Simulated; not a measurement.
# Ca2IP, PBE: a self-consistent calculation at fixed positions

Program: an electronic-structure code (development build), plane waves with its own PAW datasets. The cell is strained, with displaced atoms. It was generated, and needn't be a real material.

## Input

Lengths are in Å, energies in eV and positions fractional. Keys for the starting density, mixing and convergence are left out.

```yaml
crystal:
  lattice:
    - [4.3661, 0.011864, -0.024056]
    - [-2.172775, 3.903336, -0.090557]
    - [-2.220908, 1.09387, 7.523578]
  atoms:
    - { symbol: Ca, position: [0.220328, 0.748931, 0.704735] }
    - { symbol: Ca, position: [0.774861, 0.225384, 0.31968] }
    - { symbol: I, position: [0.995745, 0.98708, 0.001224] }
    - { symbol: P, position: [0.488375, 0.517629, 0.478038] }
kpoints:
  mp_grid: { grid: [5, 5, 3], shift: [0.5, 0.0, 0.5] }
magnetization:
  spin_polarized: false
scf:
  occupations: { method: fermi_dirac }
  lower_state_search: "off"
hamiltonian:
  pseudopotentials: { kind: paw }
  xc: pbe
basis:
  ecutwfc: 420
```

## Result

- Free energy: -11907.7689 eV per cell, -2976.9422 eV per atom (its zero depends on the PAW datasets)
- Energy extrapolated to zero smearing: -11907.7689 eV per cell
- Valence electrons: 42
- k-points at the start of the run: 38
- Spin: not polarised

Electrons near each atom are the smooth valence density's integral over a sphere (radii in Å: Ca 1.40, I 1.40, P 1.39). The spheres may overlap, only waves up to 11 Å⁻¹ are summed, and the values aren't ionic charges.

| Atom | Electrons |
|---|---|
| Ca 1 | 8.34 |
| Ca 2 | 8.44 |
| I 3 | 15.13 |
| P 4 | 4.46 |

Long-wave Fourier components of the smooth valence density, as the integral over the cell of the density times exp(-iG·r), in electrons:

| h k l | d, Å | Re | Im |
|---|---|---|---|
| 0 0 1 | 7.537 | 4.76 | -0.28 |
| 0 1 0 | 3.883 | 10.3 | 1.40 |
| 0 0 2 | 3.769 | 5.02 | 2.13 |
| 1 0 0 | 3.744 | 11.4 | 0.16 |
| 1 -1 -1 | 3.740 | 10.7 | -0.70 |
| 1 0 -1 | 3.658 | 1.88 | -0.94 |
| 0 1 1 | 3.632 | 2.06 | 0.90 |
| 1 -1 0 | 3.623 | 1.91 | 0.68 |
| 0 1 -1 | 3.296 | 23.8 | 2.12 |
| 1 -1 -2 | 3.132 | 22.7 | 0.32 |
| 1 0 1 | 3.114 | 22.2 | 0.00 |
| 1 0 -2 | 2.970 | 14.1 | 1.72 |
| 1 -1 1 | 2.934 | 14.6 | -2.02 |
| 0 1 2 | 2.881 | 14.7 | -0.06 |

This state isn't known to be the ground state.
